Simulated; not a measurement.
# I2Zn2B8H2, r2SCAN: a self-consistent calculation at fixed positions

Program: an electronic-structure code (development build), plane waves with its own PAW datasets. The cell is a known structure type with other elements put in, then strained and with its atoms displaced. It was generated, and needn't be a real material.

## Input

Lengths are in Å, energies in eV and positions fractional. Keys for the starting density, mixing and convergence are left out.

```yaml
crystal:
  lattice:
    - [4.617466, -0.000445, 0.004191]
    - [2.309268, -5.546603, -0.026763]
    - [-0.0036, -0.032511, -6.197174]
  atoms:
    - { symbol: I, position: [0.762483, 0.385187, 0.647144] }
    - { symbol: I, position: [0.154841, 0.612039, 0.148819] }
    - { symbol: Zn, position: [0.46337, 0.008257, 0.890901] }
    - { symbol: Zn, position: [0.46604, 0.991656, 0.390686] }
    - { symbol: B, position: [0.704027, 0.116461, 0.64757] }
    - { symbol: B, position: [0.817765, 0.875599, 0.140347] }
    - { symbol: B, position: [0.037867, 0.309961, 0.428852] }
    - { symbol: B, position: [0.355749, 0.681093, 0.923953] }
    - { symbol: B, position: [0.580492, 0.312246, 0.4317] }
    - { symbol: B, position: [0.908302, 0.673459, 0.924185] }
    - { symbol: B, position: [0.209823, 0.172669, 0.152786] }
    - { symbol: B, position: [0.378892, 0.831857, 0.648589] }
    - { symbol: H, position: [0.043414, 0.327455, 0.140324] }
    - { symbol: H, position: [0.376532, 0.663867, 0.641024] }
kpoints:
  mp_grid: { grid: [4, 3, 3], shift: [0.5, 0.5, 0.0] }
magnetization:
  spin_polarized: false
scf:
  occupations: { method: gaussian, width: 0.2119 }
  lower_state_search: "off"
hamiltonian:
  pseudopotentials: { kind: paw }
  xc: r2scan
basis:
  ecutwfc: 500
```

## Result

- Free energy: -22950.8204 eV per cell, -1639.3443 eV per atom (its zero depends on the PAW datasets)
- Energy extrapolated to zero smearing: -22950.7690 eV per cell
- Valence electrons: 84
- k-points at the start of the run: 18
- Spin: not polarised

Electrons near each atom are the smooth valence density's integral over a sphere (radii in Å: I 1.40, Zn 1.40, B 1.15, H 0.66). The spheres may overlap, only waves up to 11 Å⁻¹ are summed, and the values aren't ionic charges.

| Atom | Electrons |
|---|---|
| I 1 | 16.45 |
| I 2 | 16.39 |
| Zn 3 | 12.06 |
| Zn 4 | 12.13 |
| B 5 | 3.55 |
| B 6 | 3.50 |
| B 7 | 3.25 |
| B 8 | 3.24 |
| B 9 | 3.61 |
| B 10 | 3.51 |
| B 11 | 3.36 |
| B 12 | 3.28 |
| H 13 | 1.06 |
| H 14 | 1.00 |

Long-wave Fourier components of the smooth valence density, as its integral over the cell times exp(-iG·r), in electrons:

| h k l | d, Å | Re | Im |
|---|---|---|---|
| 0 0 1 | 6.197 | -0.16 | 0.10 |
| 0 1 0 | 5.546 | 0.90 | -0.31 |
| 1 1 0 | 4.263 | -10.2 | -2.01 |
| 1 0 0 | 4.263 | -10.9 | -2.39 |
| 0 1 1 | 4.154 | 8.49 | 14.4 |
| 0 1 -1 | 4.111 | -8.91 | 14.1 |
| 1 0 -1 | 3.521 | 22.3 | -5.73 |
| 1 1 1 | 3.517 | 9.04 | 21.2 |
| 1 1 -1 | 3.508 | -21.7 | 5.94 |
| 1 0 1 | 3.503 | -10.1 | -20.7 |
| 0 0 2 | 3.099 | -0.59 | -5.17 |
| 1 2 0 | 2.886 | -33.6 | -6.22 |
| 1 -1 0 | 2.886 | -33.4 | -5.55 |
| 0 2 0 | 2.773 | 13.4 | -0.17 |

This state isn't known to be the ground state.
